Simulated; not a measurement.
# AuAgCs2Cl6, PBE: a self-consistent calculation at fixed positions

Program: an electronic-structure code (development build), plane waves with its own PAW datasets. The cell is disordered. It was generated, and needn't be a real material.

## Input

Lengths are in Å, energies in eV and positions fractional. Keys for the starting density, mixing and convergence are left out.

```yaml
crystal:
  lattice:
    - [8.101964, -0.886604, -0.90521]
    - [-0.891345, 5.966577, 1.086282]
    - [-1.063777, -0.312189, 7.151134]
  atoms:
    - { symbol: Au, position: [0.394175, 0.82017, 0.481453] }
    - { symbol: Ag, position: [0.587255, 0.8597, 0.923276] }
    - { symbol: Cs, position: [0.891828, 0.851183, 0.597827] }
    - { symbol: Cs, position: [0.853581, 0.414793, 0.139614] }
    - { symbol: Cl, position: [0.066154, 0.002995, 0.076241] }
    - { symbol: Cl, position: [0.243556, 0.263154, 0.446436] }
    - { symbol: Cl, position: [0.678068, 0.261505, 0.661304] }
    - { symbol: Cl, position: [0.36311, 0.443199, 0.773327] }
    - { symbol: Cl, position: [0.234005, 0.718653, 0.974309] }
    - { symbol: Cl, position: [0.404813, 0.130005, 0.059084] }
kpoints:
  mp_grid: { grid: [3, 3, 3], shift: [0.0, 0.0, 0.5] }
magnetization:
  spin_polarized: false
scf:
  occupations: { method: fermi_dirac }
  lower_state_search: "off"
hamiltonian:
  pseudopotentials: { kind: paw }
  xc: pbe
basis:
  ecutwfc: 420
```

## Result

- Free energy: -38561.7831 eV per cell, -3856.1783 eV per atom (its zero depends on the PAW datasets)
- Energy extrapolated to zero smearing: -38561.7046 eV per cell
- Valence electrons: 98
- k-points at the start of the run: 14
- Spin: not polarised

Electrons near each atom are the smooth valence density's integral over a sphere (radii in Å: Au 1.40, Ag 1.40, Cs 1.40, Cl 1.28). The spheres may overlap, only waves up to 11 Å⁻¹ are summed, and the values aren't ionic charges.

| Atom | Electrons |
|---|---|
| Au 1 | 17.47 |
| Ag 2 | 17.75 |
| Cs 3 | 6.68 |
| Cs 4 | 6.68 |
| Cl 5 | 6.11 |
| Cl 6 | 6.04 |
| Cl 7 | 6.13 |
| Cl 8 | 5.98 |
| Cl 9 | 6.06 |
| Cl 10 | 6.07 |

Long-wave Fourier components of the smooth valence density, as the integral over the cell of the density times exp(-iG·r), in electrons:

| h k l | d, Å | Re | Im |
|---|---|---|---|
| 1 0 0 | 7.708 | -24.1 | -9.10 |
| 0 0 1 | 6.976 | 6.27 | 10.0 |
| 0 1 0 | 5.879 | 18.5 | 17.1 |
| 1 0 -1 | 5.848 | 7.40 | 20.9 |
| 1 -1 0 | 5.333 | -12.2 | 13.0 |
| 1 -1 -1 | 4.823 | 10.8 | -1.75 |
| 0 1 1 | 4.719 | -2.72 | 1.11 |
| 1 0 1 | 4.688 | -6.67 | -2.30 |
| 0 1 -1 | 4.301 | 9.82 | 0.41 |
| 1 1 0 | 4.212 | -5.84 | -12.0 |
| 2 0 0 | 3.854 | 2.10 | 9.51 |
| 1 -1 1 | 3.823 | -7.71 | 4.65 |
| 2 0 -1 | 3.737 | -0.27 | -22.1 |
| 1 1 -1 | 3.692 | 1.82 | 2.57 |

This state isn't known to be the ground state.
